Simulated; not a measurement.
# La2Pd2O2P2, LDA with spin-orbit coupling: a self-consistent calculation at fixed positions

Program: an electronic-structure code (development build), plane waves with its own PAW datasets. The cell is a known structure type with other elements put in, at an estimated volume. It was generated, and needn't be a real material.

## Input

Lengths are in Å, energies in eV and positions fractional. Keys for the starting density, mixing and convergence are left out.

```yaml
crystal:
  lattice:
    - [4.110545, 0.0, 0.0]
    - [0.0, 4.110545, 0.0]
    - [0.0, 0.0, 8.229015]
  atoms:
    - { symbol: La, position: [0.25, 0.25, 0.1531] }
    - { symbol: La, position: [0.75, 0.75, 0.8469] }
    - { symbol: Pd, position: [0.75, 0.25, 0.5], spin: 1, spin_axis: [0.0, 0.0, 1.0] }
    - { symbol: Pd, position: [0.25, 0.75, 0.5], spin: 1, spin_axis: [0.0, 0.0, 1.0] }
    - { symbol: O, position: [0.75, 0.25, 0.0] }
    - { symbol: O, position: [0.25, 0.75, 0.0] }
    - { symbol: P, position: [0.25, 0.25, 0.626] }
    - { symbol: P, position: [0.75, 0.75, 0.374] }
kpoints:
  mp_grid: { grid: [5, 5, 3], shift: [0.0, 0.0, 0.0] }
magnetization:
  noncollinear: true
  spin_orbit: true
scf:
  occupations: { method: fermi_dirac }
hamiltonian:
  pseudopotentials: { kind: paw_fr }
  xc: lda
basis:
  ecutwfc: 420
```

## Result

- Free energy: -28428.7232 eV per cell, -3553.5904 eV per atom (its zero depends on the PAW datasets)
- Energy extrapolated to zero smearing: -28428.6727 eV per cell
- Valence electrons: 80
- k-points at the start of the run: 12
- Spin: spinor wavefunctions, with every site's spin moment under 0.01 μB

Electrons near each atom are the smooth valence density's integral over a sphere (radii in Å: La 1.40, Pd 1.40, O 0.95, P 1.39). The spheres may overlap, only waves up to 11 Å⁻¹ are summed, and the values aren't ionic charges.

| Atom | Electrons |
|---|---|
| La 1 | 8.24 |
| La 2 | 8.24 |
| Pd 3 | 17.84 |
| Pd 4 | 17.84 |
| O 5 | 5.65 |
| O 6 | 5.65 |
| P 7 | 5.06 |
| P 8 | 5.06 |

Long-wave Fourier components of the smooth valence density, as its integral over the cell times exp(-iG·r), in electrons:

| h k l | d, Å | Re | Im |
|---|---|---|---|
| 0 0 1 | 8.229 | -17.5 | 0.00 |
| 0 0 2 | 4.114 | 34.3 | 0.00 |
| 0 1 1 | 3.677 | -5.25 | 0.00 |
| 0 1 -1 | 3.677 | 5.25 | 0.00 |
| 1 0 1 | 3.677 | -5.25 | 0.00 |
| 1 0 -1 | 3.677 | 5.25 | 0.00 |
| 0 1 2 | 2.908 | -10.4 | 0.00 |
| 0 1 -2 | 2.908 | 10.4 | 0.00 |
| 1 0 2 | 2.908 | -10.4 | 0.00 |
| 1 0 -2 | 2.908 | 10.4 | 0.00 |
| 1 1 0 | 2.907 | 20.6 | 0.00 |
| 1 -1 0 | 2.907 | -20.6 | 0.00 |
| 0 0 3 | 2.743 | -17.5 | 0.00 |
| 1 1 1 | 2.741 | -15.0 | 0.00 |

This state isn't known to be the ground state.
